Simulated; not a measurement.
# CsZn4As3, PBE: a self-consistent calculation at fixed positions

Program: an electronic-structure code (development build), plane waves with its own PAW datasets. The cell is a known structure type with other elements put in, then strained and with its atoms displaced. It was generated, and needn't be a real material.

## Input

Lengths are in Å, energies in eV and positions fractional. Keys for the starting density, mixing and convergence are left out.

```yaml
crystal:
  lattice:
    - [4.154119, -0.061194, 0.045026]
    - [-0.061194, 4.211645, -0.017079]
    - [0.111772, -0.042397, 10.316873]
  atoms:
    - { symbol: Cs, position: [0.025499, 0.991697, 0.501704] }
    - { symbol: Zn, position: [0.985312, 0.501396, 0.157455] }
    - { symbol: Zn, position: [0.522244, 0.016366, 0.152401] }
    - { symbol: Zn, position: [0.009531, 0.469595, 0.834583] }
    - { symbol: Zn, position: [0.495991, 0.993474, 0.837036] }
    - { symbol: As, position: [0.528635, 0.508119, 0.296579] }
    - { symbol: As, position: [0.476473, 0.531085, 0.712465] }
    - { symbol: As, position: [0.000315, 0.004734, 0.002641] }
kpoints:
  mp_grid: { grid: [4, 4, 2], shift: [0.5, 0.0, 0.5] }
magnetization:
  spin_polarized: false
scf:
  occupations: { method: fermi_dirac }
  lower_state_search: "off"
hamiltonian:
  pseudopotentials: { kind: paw }
  xc: pbe
basis:
  ecutwfc: 420
```

## Result

- Free energy: -33517.2256 eV per cell, -4189.6532 eV per atom (its zero depends on the PAW datasets)
- Energy extrapolated to zero smearing: -33517.2187 eV per cell
- Valence electrons: 102
- k-points at the start of the run: 16
- Spin: not polarised

Electrons near each atom are the smooth valence density's integral over a sphere (radii in Å: Cs 1.40, Zn 1.40, As 1.40). The spheres may overlap, only waves up to 11 Å⁻¹ are summed, and the values aren't ionic charges.

| Atom | Electrons |
|---|---|
| Cs 1 | 6.71 |
| Zn 2 | 11.31 |
| Zn 3 | 11.28 |
| Zn 4 | 11.33 |
| Zn 5 | 11.32 |
| As 6 | 14.16 |
| As 7 | 14.26 |
| As 8 | 14.25 |

Long-wave Fourier components of the smooth valence density, as its integral over the cell times exp(-iG·r), in electrons:

| h k l | d, Å | Re | Im |
|---|---|---|---|
| 0 0 1 | 10.315 | 23.7 | 0.76 |
| 0 0 2 | 5.157 | -21.0 | -0.29 |
| 0 1 0 | 4.210 | -6.94 | 0.50 |
| 1 0 0 | 4.152 | -6.97 | 1.01 |
| 0 1 -1 | 3.909 | 14.8 | -2.68 |
| 0 1 1 | 3.888 | 12.5 | -2.36 |
| 1 0 1 | 3.881 | 19.1 | 0.80 |
| 1 0 -1 | 3.823 | 6.67 | 1.84 |
| 0 0 3 | 3.438 | -12.8 | -4.84 |
| 0 1 -2 | 3.274 | 32.1 | -0.07 |
| 1 0 2 | 3.269 | 32.2 | -2.54 |
| 0 1 2 | 3.249 | 33.9 | -2.95 |
| 1 0 -2 | 3.201 | 30.1 | 0.26 |
| 1 -1 0 | 3.000 | -0.75 | 3.47 |

This state isn't known to be the ground state.
